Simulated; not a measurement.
# La4Ge4Au4, r2SCAN: a self-consistent calculation at fixed positions

Program: an electronic-structure code (development build), plane waves with its own PAW datasets. The cell is a known structure type with other elements put in, then strained and with its atoms displaced. It was generated, and needn't be a real material.

## Input

Lengths are in Å, energies in eV and positions fractional. Keys for the starting density, mixing and convergence are left out.

```yaml
crystal:
  lattice:
    - [2.238757, 3.886084, 0.016318]
    - [-2.138628, 3.828269, 0.036]
    - [-0.07142, 0.109609, 15.824205]
  atoms:
    - { symbol: La, position: [0.031393, 0.000448, 0.003481] }
    - { symbol: La, position: [0.045215, 0.961245, 0.495109] }
    - { symbol: Ge, position: [0.281651, 0.381893, 0.100326] }
    - { symbol: Ge, position: [0.633187, 0.648497, 0.598336] }
    - { symbol: Ge, position: [0.341045, 0.306384, 0.367186] }
    - { symbol: Ge, position: [0.710135, 0.66575, 0.88675] }
    - { symbol: Au, position: [0.338514, 0.310878, 0.665192] }
    - { symbol: Au, position: [0.674664, 0.700812, 0.162591] }
    - { symbol: Au, position: [0.31495, 0.331877, 0.846641] }
    - { symbol: Au, position: [0.676381, 0.678844, 0.342369] }
    - { symbol: La, position: [0.033878, 0.972122, 0.24448] }
    - { symbol: La, position: [0.060979, 0.947304, 0.740046] }
kpoints:
  mp_grid: { grid: [5, 5, 2], shift: [0.0, 0.5, 0.0] }
magnetization:
  spin_polarized: false
scf:
  occupations: { method: fermi_dirac }
  lower_state_search: "off"
hamiltonian:
  pseudopotentials: { kind: paw }
  xc: r2scan
basis:
  ecutwfc: 500
```

## Result

- Free energy: -94931.7043 eV per cell, -7910.9754 eV per atom (its zero depends on the PAW datasets)
- Energy extrapolated to zero smearing: -94931.5870 eV per cell
- Valence electrons: 176
- k-points at the start of the run: 26
- Spin: not polarised

Electrons near each atom are the smooth valence density's integral over a sphere (radii in Å: La 1.40, Ge 1.40, Au 1.40). The spheres may overlap, only waves up to 11 Å⁻¹ are summed, and the values aren't ionic charges.

| Atom | Electrons |
|---|---|
| La 1 | 8.27 |
| La 2 | 8.21 |
| Ge 3 | 13.17 |
| Ge 4 | 13.11 |
| Ge 5 | 13.22 |
| Ge 6 | 13.13 |
| Au 7 | 18.11 |
| Au 8 | 18.11 |
| Au 9 | 18.09 |
| Au 10 | 18.14 |
| La 11 | 8.42 |
| La 12 | 8.40 |

Long-wave Fourier components of the smooth valence density, as the integral over the cell of the density times exp(-iG·r), in electrons:

| h k l | d, Å | Re | Im |
|---|---|---|---|
| 0 0 1 | 15.823 | 1.48 | -2.04 |
| 0 0 2 | 7.911 | -20.7 | 1.05 |
| 0 0 3 | 5.274 | 3.83 | 2.57 |
| 0 0 4 | 3.956 | -52.3 | -5.92 |
| 1 1 0 | 3.856 | -35.1 | -0.67 |
| 1 0 0 | 3.850 | -22.1 | -7.13 |
| 0 1 0 | 3.764 | -24.5 | 5.49 |
| 1 1 1 | 3.758 | -18.5 | 8.47 |
| 1 0 -1 | 3.742 | -10.7 | -1.04 |
| 1 0 1 | 3.740 | 24.4 | -3.35 |
| 1 1 -1 | 3.734 | 7.29 | 2.18 |
| 0 1 1 | 3.674 | 15.5 | -2.57 |
| 0 1 -1 | 3.650 | -21.2 | 0.95 |
| 1 1 2 | 3.485 | 9.41 | -11.0 |

This state isn't known to be the ground state.
